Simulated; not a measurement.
# Hg8I4O4, PBE: a self-consistent calculation at fixed positions

Program: an electronic-structure code (development build), plane waves with its own PAW datasets. The cell is strained, with displaced atoms. It was generated, and needn't be a real material.

## Input

Lengths are in Å, energies in eV and positions fractional. Keys for the starting density, mixing and convergence are left out.

```yaml
crystal:
  lattice:
    - [0.042306, 6.985019, 0.021722]
    - [8.61646, -3.439171, 0.022851]
    - [1.298318, -0.012252, -6.421238]
  atoms:
    - { symbol: Hg, position: [0.747913, 0.845246, 0.80125] }
    - { symbol: Hg, position: [0.901094, 0.118539, 0.719563] }
    - { symbol: Hg, position: [0.266015, 0.178905, 0.263886] }
    - { symbol: Hg, position: [0.12083, 0.826382, 0.321777] }
    - { symbol: Hg, position: [0.351613, 0.491692, 0.78688] }
    - { symbol: Hg, position: [0.850017, 0.522066, 0.719644] }
    - { symbol: Hg, position: [0.685884, 0.509736, 0.226214] }
    - { symbol: Hg, position: [0.16708, 0.521082, 0.24788] }
    - { symbol: I, position: [0.458502, 0.217994, 0.679554] }
    - { symbol: I, position: [0.214235, 0.756534, 0.879388] }
    - { symbol: I, position: [0.562655, 0.760833, 0.291805] }
    - { symbol: I, position: [0.788715, 0.237638, 0.199528] }
    - { symbol: O, position: [0.692476, 0.611129, 0.806324] }
    - { symbol: O, position: [0.085374, 0.397181, 0.677663] }
    - { symbol: O, position: [0.357717, 0.409139, 0.163709] }
    - { symbol: O, position: [0.933718, 0.582345, 0.302743] }
kpoints:
  mp_grid: { grid: [3, 2, 3], shift: [0.5, 0.5, 0.0] }
magnetization:
  spin_polarized: false
scf:
  occupations: { method: fermi_dirac }
  lower_state_search: "off"
hamiltonian:
  pseudopotentials: { kind: paw }
  xc: pbe
basis:
  ecutwfc: 420
```

## Result

- Free energy: -142816.5368 eV per cell, -8926.0336 eV per atom (its zero depends on the PAW datasets)
- Energy extrapolated to zero smearing: -142816.5340 eV per cell
- Valence electrons: 252
- k-points at the start of the run: 9
- Spin: not polarised

Electrons near each atom are the smooth valence density's integral over a sphere (radii in Å: Hg 1.40, I 1.40, O 0.95). The spheres may overlap, only waves up to 11 Å⁻¹ are summed, and the values aren't ionic charges.

| Atom | Electrons |
|---|---|
| Hg 1 | 18.80 |
| Hg 2 | 18.64 |
| Hg 3 | 18.63 |
| Hg 4 | 18.52 |
| Hg 5 | 18.72 |
| Hg 6 | 19.06 |
| Hg 7 | 19.26 |
| Hg 8 | 18.85 |
| I 9 | 15.09 |
| I 10 | 15.13 |
| I 11 | 15.12 |
| I 12 | 15.11 |
| O 13 | 5.86 |
| O 14 | 5.57 |
| O 15 | 5.67 |
| O 16 | 5.96 |

Long-wave Fourier components of the smooth valence density, as the integral over the cell of the density times exp(-iG·r), in electrons:

| h k l | d, Å | Re | Im |
|---|---|---|---|
| 0 1 0 | 8.472 | -46.1 | 7.90 |
| 1 0 0 | 6.488 | 10.3 | 1.26 |
| 1 -1 0 | 6.428 | 10.3 | -2.73 |
| 0 0 1 | 6.426 | 2.28 | -4.68 |
| 0 1 1 | 5.679 | -7.13 | 18.7 |
| 1 -1 -1 | 4.737 | 20.4 | -0.81 |
| 1 0 1 | 4.731 | -30.8 | 2.72 |
| 0 1 -1 | 4.699 | -8.38 | 0.23 |
| 1 1 0 | 4.421 | 2.25 | 8.58 |
| 1 0 -1 | 4.417 | 17.6 | -0.77 |
| 1 -1 1 | 4.374 | -19.3 | 23.1 |
| 1 -2 0 | 4.364 | 8.02 | 14.6 |
| 0 2 0 | 4.236 | -4.97 | -12.9 |
| 1 1 1 | 3.924 | -10.1 | 2.32 |

This state isn't known to be the ground state.
